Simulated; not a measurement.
# Zr4C2S2, r2SCAN: a self-consistent calculation at fixed positions

Program: an electronic-structure code (development build), plane waves with its own PAW datasets. The cell is strained, with displaced atoms. It was generated, and needn't be a real material.

## Input

Lengths are in Å, energies in eV and positions fractional. Keys for the starting density, mixing and convergence are left out.

```yaml
crystal:
  lattice:
    - [1.653195, 2.927887, -0.038416]
    - [-1.695166, 2.952119, -0.00275]
    - [-0.127184, -0.084753, 12.543336]
  atoms:
    - { symbol: Zr, position: [0.333861, 0.407248, 0.119662] }
    - { symbol: Zr, position: [0.695401, 0.669926, 0.600059] }
    - { symbol: Zr, position: [0.315392, 0.367467, 0.386652] }
    - { symbol: Zr, position: [0.668233, 0.704708, 0.886229] }
    - { symbol: C, position: [0.997539, 0.041584, 0.988918] }
    - { symbol: C, position: [0.071752, 0.004882, 0.472899] }
    - { symbol: S, position: [0.599949, 0.698968, 0.270704] }
    - { symbol: S, position: [0.298363, 0.352863, 0.722959] }
kpoints:
  mp_grid: { grid: [6, 6, 2], shift: [0.0, 0.0, 0.5] }
magnetization:
  spin_polarized: false
scf:
  occupations: { method: fermi_dirac }
  lower_state_search: "off"
hamiltonian:
  pseudopotentials: { kind: paw }
  xc: r2scan
basis:
  ecutwfc: 500
```

## Result

- Free energy: -19104.0865 eV per cell, -2388.0108 eV per atom (its zero depends on the PAW datasets)
- Energy extrapolated to zero smearing: -19104.0581 eV per cell
- Valence electrons: 68
- k-points at the start of the run: 36
- Spin: not polarised

Electrons near each atom are the smooth valence density's integral over a sphere (radii in Å: Zr 1.40, C 1.06, S 1.32). The spheres may overlap, only waves up to 11 Å⁻¹ are summed, and the values aren't ionic charges.

| Atom | Electrons |
|---|---|
| Zr 1 | 10.01 |
| Zr 2 | 10.28 |
| Zr 3 | 10.63 |
| Zr 4 | 10.08 |
| C 5 | 3.71 |
| C 6 | 3.88 |
| S 7 | 5.86 |
| S 8 | 5.74 |

Long-wave Fourier components of the smooth valence density, as the integral over the cell of the density times exp(-iG·r), in electrons:

| h k l | d, Å | Re | Im |
|---|---|---|---|
| 0 0 1 | 12.540 | -2.59 | -1.49 |
| 0 0 2 | 6.270 | 4.19 | 1.62 |
| 0 0 3 | 4.180 | 1.24 | 0.67 |
| 0 0 4 | 3.135 | -14.0 | 1.85 |
| 1 1 0 | 2.940 | -8.34 | 0.48 |
| 0 1 0 | 2.928 | -10.7 | 2.81 |
| 1 0 0 | 2.891 | -8.06 | -1.78 |
| 1 1 -1 | 2.871 | -5.67 | 4.95 |
| 0 1 1 | 2.858 | -6.17 | 2.63 |
| 1 1 1 | 2.853 | 9.88 | -2.90 |
| 0 1 -1 | 2.844 | 7.64 | -1.62 |
| 1 0 -1 | 2.833 | 9.02 | -0.50 |
| 1 0 1 | 2.802 | -9.49 | 2.58 |
| 1 1 -2 | 2.676 | 1.78 | -0.83 |

This state isn't known to be the ground state.
